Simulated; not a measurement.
# Ge2Ni2Ce, PBE +U: a self-consistent calculation at fixed positions

Program: an electronic-structure code (development build), plane waves with its own PAW datasets. The cell is a known structure type with other elements put in, at an estimated volume. It was generated, and needn't be a real material.

## Input

Lengths are in Å, energies in eV and positions fractional. Keys for the starting density, mixing and convergence are left out.

```yaml
crystal:
  lattice:
    - [0.0, 4.13358601, 0.0]
    - [4.13358601, 0.0, 0.0]
    - [2.06679301, 2.06679301, -4.85444717]
  atoms:
    - { symbol: Ge, position: [0.3664, 0.3664, 0.2672] }
    - { symbol: Ge, position: [0.6336, 0.6336, 0.7328] }
    - { symbol: Ni, position: [0.75, 0.25, 0.5] }
    - { symbol: Ni, position: [0.25, 0.75, 0.5] }
    - { symbol: Ce, position: [0.0, 0.0, 0.0] }
kpoints:
  mp_grid: { grid: [5, 5, 4], shift: [0.0, 0.0, 0.5] }
magnetization:
  spin_polarized: true
scf:
  occupations: { method: fermi_dirac, width: 0.1349 }
hamiltonian:
  pseudopotentials: { kind: paw }
  xc: pbe
  hubbard:
    projectors: all-electron-ortho-atomic
    sites:
      - { species: Ce, l: f, u: 7.45, j: 0.68 }
      - { species: Ni, l: d, u: 3.71, j: 0.76 }
basis:
  ecutwfc: 420
```

## Result

- Free energy: -26844.7565 eV per cell, -5368.9513 eV per atom (its zero depends on the PAW datasets)
- Energy extrapolated to zero smearing: -26844.6624 eV per cell
- Valence electrons: 76
- k-points at the start of the run: 50 (the crystal's symmetry wasn't imposed)
- Spin: collinear
- Total spin moment of the cell: about 1.0 μB

Electrons near each atom are the smooth valence density's integral over a sphere (radii in Å: Ge 1.40, Ni 1.38, Ce 1.40). The spheres may overlap, only waves up to 11 Å⁻¹ are summed, and the values aren't ionic charges. The spin moments are the program's own, from other spheres that don't overlap.

| Atom | Electrons | Spin moment, μB |
|---|---|---|
| Ge 1 | 13.31 | 0.00 |
| Ge 2 | 13.31 | 0.00 |
| Ni 3 | 17.95 | 0.01 |
| Ni 4 | 17.95 | 0.01 |
| Ce 5 | 9.46 | 0.99 |

Long-wave Fourier components of the smooth valence density, as its integral over the cell times exp(-iG·r), in electrons:

| h k l | d, Å | Re | Im |
|---|---|---|---|
| 0 0 1 | 4.854 | -26.7 | 0.00 |
| 0 1 1 | 3.803 | -8.18 | 0.00 |
| 1 0 1 | 3.803 | -8.18 | 0.00 |
| 0 1 0 | 3.803 | -8.18 | 0.00 |
| 1 0 0 | 3.803 | -8.18 | 0.00 |
| 1 1 1 | 2.923 | -3.67 | 0.00 |
| 1 -1 0 | 2.923 | -3.67 | 0.00 |
| 0 1 2 | 2.548 | 17.5 | 0.00 |
| 1 0 2 | 2.548 | 17.5 | 0.00 |
| 0 1 -1 | 2.548 | 17.5 | 0.00 |
| 1 0 -1 | 2.548 | 17.5 | 0.00 |
| 1 1 2 | 2.504 | 26.1 | 0.00 |
| 1 -1 1 | 2.504 | 26.1 | 0.00 |
| 1 -1 -1 | 2.504 | 26.1 | 0.00 |

This state isn't known to be the ground state. An open f shell has many self-consistent states, and a run often ends in a higher one.
